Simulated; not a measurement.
# Ti2O4, a composed functional: a self-consistent calculation at fixed positions

Program: an electronic-structure code (development build), plane waves with its own PAW datasets. The cell is strained, with displaced atoms. It was generated, and needn't be a real material.

## Input

Lengths are in Å, energies in eV and positions fractional. Keys for the starting density, mixing and convergence are left out.

```yaml
crystal:
  lattice:
    - [-1.77806892, 1.81526347, 4.83767238]
    - [2.01840828, -2.03038353, 5.01870673]
    - [1.70691497, 1.95922958, -4.92317752]
  atoms:
    - { symbol: Ti, position: [0.99902145, 0.00121366, 0.99605409], spin: 1.0 }
    - { symbol: Ti, position: [0.75073056, 0.25336363, 0.49963573], spin: 1.0 }
    - { symbol: O, position: [0.17829479, 0.1802208, 0.00105436] }
    - { symbol: O, position: [0.92816315, 0.42457147, 0.49811277] }
    - { symbol: O, position: [0.57651086, 0.07386706, 0.50316282] }
    - { symbol: O, position: [0.82542147, 0.81858834, 0.99926162] }
kpoints:
  mp_grid: { grid: [3, 3, 4], shift: [0, 0, 0] }
magnetization:
  spin_polarized: true
scf:
  occupations: { method: fermi_dirac, width: 0.0131 }
hamiltonian:
  pseudopotentials: { kind: paw }
  xc: { exchange: pbesol, correlation: pbesol, exx: { coeff: 0.163 } }
basis:
  ecutwfc: 420
```

## Result

The hybrid ran on the mesh above. Its free energy and density were then corrected to a 5×5×7 mesh, by adding the change that a PBEsol run showed between the two meshes.

- Free energy: -7210.7996 eV per cell, -1201.7999 eV per atom (its zero depends on the PAW datasets)
- Valence electrons: 48
- k-points at the start of the run: 19
- Spin: collinear, with every site's spin moment under 0.01 μB

Electrons near each atom are the smooth valence density's integral over a sphere (radii in Å: Ti 1.40, O 0.95). The spheres may overlap, only waves up to 11 Å⁻¹ are summed, and the values aren't ionic charges.

| Atom | Electrons |
|---|---|
| Ti 1 | 12.54 |
| Ti 2 | 12.65 |
| O 3 | 5.87 |
| O 4 | 5.90 |
| O 5 | 5.86 |
| O 6 | 5.87 |

Long-wave Fourier components of the smooth valence density, as its integral over the cell times exp(-iG·r), in electrons:

| h k l | d, Å | Re | Im |
|---|---|---|---|
| 1 1 -1 | 4.920 | -0.15 | 0.02 |
| 0 1 -1 | 3.572 | 12.4 | 12.2 |
| 0 1 0 | 3.537 | 12.0 | -12.5 |
| 1 0 0 | 3.471 | 12.3 | 12.3 |
| 1 0 -1 | 3.425 | 12.1 | -12.2 |
| 0 0 1 | 2.601 | 0.00 | 0.12 |
| 1 2 -2 | 2.529 | -2.02 | 1.37 |
| 1 2 -1 | 2.522 | -1.35 | -1.93 |
| 2 2 -2 | 2.460 | 8.03 | -0.60 |
| 0 2 -1 | 2.434 | 2.35 | -0.62 |
| 2 1 -1 | 2.423 | -1.67 | 1.68 |
| 2 1 -2 | 2.403 | -1.55 | -1.76 |
| 1 1 0 | 2.304 | 2.47 | -0.08 |
| 2 0 -1 | 2.302 | 2.51 | 0.07 |

This state isn't known to be the ground state.
